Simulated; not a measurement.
# Pb4Ru2, PBE: a self-consistent calculation at fixed positions

Program: an electronic-structure code (development build), plane waves with its own PAW datasets. The cell is a known structure type with other elements put in, then strained and with its atoms displaced. It was generated, and needn't be a real material.

## Input

Lengths are in Å, energies in eV and positions fractional. Keys for the starting density, mixing and convergence are left out.

```yaml
crystal:
  lattice:
    - [-3.468961, 3.413628, 3.054257]
    - [3.459445, -3.40825, 3.037542]
    - [3.263967, 3.203256, -3.048221]
  atoms:
    - { symbol: Pb, position: [0.683966, 0.202571, 0.810903] }
    - { symbol: Pb, position: [0.167974, 0.330328, 0.458494] }
    - { symbol: Pb, position: [0.376851, 0.861487, 0.182118] }
    - { symbol: Pb, position: [0.897135, 0.695405, 0.542174] }
    - { symbol: Ru, position: [0.227535, 0.230473, 0.015826] }
    - { symbol: Ru, position: [0.792827, 0.807048, 0.089636] }
kpoints:
  mp_grid: { grid: [4, 4, 4], shift: [0.5, 0.5, 0.5] }
magnetization:
  spin_polarized: false
scf:
  occupations: { method: fermi_dirac }
  lower_state_search: "off"
hamiltonian:
  pseudopotentials: { kind: paw }
  xc: pbe
basis:
  ecutwfc: 420
```

## Result

- Free energy: -59379.8737 eV per cell, -9896.6456 eV per atom (its zero depends on the PAW datasets)
- Energy extrapolated to zero smearing: -59379.7975 eV per cell
- Valence electrons: 88
- k-points at the start of the run: 32
- Spin: not polarised

Electrons near each atom are the smooth valence density's integral over a sphere (radii in Å: Pb 1.40, Ru 1.40). The spheres may overlap, only waves up to 11 Å⁻¹ are summed, and the values aren't ionic charges.

| Atom | Electrons |
|---|---|
| Pb 1 | 12.05 |
| Pb 2 | 12.29 |
| Pb 3 | 12.12 |
| Pb 4 | 12.12 |
| Ru 5 | 15.15 |
| Ru 6 | 15.19 |

Long-wave Fourier components of the smooth valence density, as its integral over the cell times exp(-iG·r), in electrons:

| h k l | d, Å | Re | Im |
|---|---|---|---|
| 1 -1 0 | 4.861 | 13.7 | 0.13 |
| 0 0 1 | 4.571 | 11.6 | -7.90 |
| 1 0 -1 | 4.518 | 1.12 | -0.67 |
| 0 1 0 | 4.505 | 7.26 | -1.99 |
| 1 0 0 | 4.482 | 6.95 | -0.86 |
| 0 1 -1 | 4.475 | 0.82 | 1.84 |
| 1 -1 -1 | 3.357 | 0.39 | 9.14 |
| 1 -1 1 | 3.304 | 12.4 | -5.52 |
| 1 1 -1 | 3.046 | 9.40 | -13.3 |
| 2 -1 -1 | 2.745 | -19.7 | 5.19 |
| 1 -2 0 | 2.737 | -13.7 | 0.35 |
| 2 -1 0 | 2.723 | 23.8 | -5.73 |
| 1 -2 1 | 2.716 | 22.8 | 1.45 |
| 1 0 -2 | 2.636 | 11.2 | -5.92 |

This state isn't known to be the ground state.
